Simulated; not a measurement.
# Ge3U, HSE06: a self-consistent calculation at fixed positions

Program: an electronic-structure code (development build), plane waves with its own PAW datasets. The cell is a known structure type with other elements put in, at an estimated volume. It was generated, and needn't be a real material.

## Input

Lengths are in Å, energies in eV and positions fractional. Keys for the starting density, mixing and convergence are left out.

```yaml
crystal:
  lattice:
    - [4.225363, 0.0, 0.0]
    - [0.0, 4.225363, 0.0]
    - [0.0, 0.0, 4.225363]
  atoms:
    - { symbol: Ge, position: [0.0, 0.5, 0.5] }
    - { symbol: Ge, position: [0.5, 0.0, 0.5] }
    - { symbol: Ge, position: [0.5, 0.5, 0.0] }
    - { symbol: U, position: [0.0, 0.0, 0.0] }
kpoints:
  mp_grid: { grid: [3, 3, 3], shift: [0, 0, 0] }
magnetization:
  spin_polarized: false
scf:
  occupations: { method: fermi_dirac }
hamiltonian:
  pseudopotentials: { kind: paw }
  xc: hse06
basis:
  ecutwfc: 420
```

## Result

The hybrid ran on the mesh above. Its free energy and density were then corrected to a 4×4×4 mesh, by adding the change that a PBE run showed between the two meshes.

- Free energy: -26978.1625 eV per cell, -6744.5406 eV per atom (its zero depends on the PAW datasets)
- Valence electrons: 56
- k-points at the start of the run: 4
- Spin: not polarised

Electrons near each atom are the smooth valence density's integral over a sphere (radii in Å: Ge 1.40, U 1.40). The spheres may overlap, only waves up to 11 Å⁻¹ are summed, and the values aren't ionic charges.

| Atom | Electrons |
|---|---|
| Ge 1 | 12.97 |
| Ge 2 | 12.97 |
| Ge 3 | 12.97 |
| U 4 | 10.83 |

Long-wave Fourier components of the smooth valence density, as the integral over the cell of the density times exp(-iG·r), in electrons:

| h k l | d, Å | Re | Im |
|---|---|---|---|
| 0 0 1 | 4.225 | -2.86 | 0.00 |
| 0 1 0 | 4.225 | -2.86 | 0.00 |
| 1 0 0 | 4.225 | -2.86 | 0.00 |
| 0 1 1 | 2.988 | -4.40 | 0.00 |
| 0 1 -1 | 2.988 | -4.40 | 0.00 |
| 1 0 1 | 2.988 | -4.40 | 0.00 |
| 1 0 -1 | 2.988 | -4.40 | 0.00 |
| 1 1 0 | 2.988 | -4.40 | 0.00 |
| 1 -1 0 | 2.988 | -4.40 | 0.00 |
| 1 1 1 | 2.439 | 28.9 | 0.00 |
| 1 1 -1 | 2.439 | 28.9 | 0.00 |
| 1 -1 1 | 2.439 | 28.9 | 0.00 |
| 1 -1 -1 | 2.439 | 28.9 | 0.00 |
| 0 0 2 | 2.113 | 25.1 | 0.00 |

This state isn't known to be the ground state.
